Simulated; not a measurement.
# P4Si2Mg2, PBE: a self-consistent calculation at fixed positions

Program: an electronic-structure code (development build), plane waves with its own PAW datasets. The cell is strained, with displaced atoms. It was generated, and needn't be a real material.

## Input

Lengths are in Å, energies in eV and positions fractional. Keys for the starting density, mixing and convergence are left out.

```yaml
crystal:
  lattice:
    - [0.009725, 5.656355, -0.079748]
    - [5.886518, 0.009725, -0.189966]
    - [3.115533, 2.90332, -5.172324]
  atoms:
    - { symbol: P, position: [0.69974, 0.126469, 0.191677] }
    - { symbol: P, position: [0.904907, 0.936052, 0.744651] }
    - { symbol: P, position: [0.158829, 0.650027, 0.21627] }
    - { symbol: P, position: [0.371435, 0.340051, 0.737091] }
    - { symbol: Si, position: [0.994839, 0.998535, 0.9959] }
    - { symbol: Si, position: [0.707789, 0.278988, 0.510817] }
    - { symbol: Mg, position: [0.203794, 0.662974, 0.552351] }
    - { symbol: Mg, position: [0.460363, 0.47506, 0.010477] }
kpoints:
  mp_grid: { grid: [4, 4, 4], shift: [0.5, 0.5, 0.5] }
magnetization:
  spin_polarized: false
scf:
  occupations: { method: fermi_dirac }
  lower_state_search: "off"
hamiltonian:
  pseudopotentials: { kind: paw }
  xc: pbe
basis:
  ecutwfc: 420
```

## Result

- Free energy: -8142.0635 eV per cell, -1017.7579 eV per atom (its zero depends on the PAW datasets)
- Energy extrapolated to zero smearing: -8142.0616 eV per cell
- Valence electrons: 48
- k-points at the start of the run: 32
- Spin: not polarised

Electrons near each atom are the smooth valence density's integral over a sphere (radii in Å: P 1.39, Si 1.40, Mg 1.40). The spheres may overlap, only waves up to 11 Å⁻¹ are summed, and the values aren't ionic charges.

| Atom | Electrons |
|---|---|
| P 1 | 4.67 |
| P 2 | 4.61 |
| P 3 | 4.63 |
| P 4 | 5.12 |
| Si 5 | 4.05 |
| Si 6 | 3.42 |
| Mg 7 | 9.21 |
| Mg 8 | 9.10 |

Long-wave Fourier components of the smooth valence density, as its integral over the cell times exp(-iG·r), in electrons:

| h k l | d, Å | Re | Im |
|---|---|---|---|
| 0 1 1 | 5.225 | -0.84 | -5.58 |
| 0 0 1 | 5.028 | 2.08 | 2.68 |
| 1 0 1 | 4.989 | -4.17 | 5.10 |
| 0 1 0 | 4.935 | -8.98 | 2.32 |
| 1 0 0 | 4.871 | -2.71 | -7.93 |
| 1 1 1 | 4.079 | 1.04 | -1.31 |
| 1 -1 0 | 4.071 | 0.64 | 3.49 |
| 1 1 2 | 3.274 | 17.4 | -4.96 |
| 1 -1 -1 | 3.204 | 14.3 | -5.42 |
| 1 -1 1 | 3.126 | 15.1 | 4.70 |
| 1 1 0 | 3.071 | 15.7 | 15.3 |
| 0 1 2 | 2.997 | -6.84 | 6.13 |
| 0 2 1 | 2.938 | 7.44 | 5.98 |
| 1 0 2 | 2.919 | -9.02 | -5.81 |

This state isn't known to be the ground state.
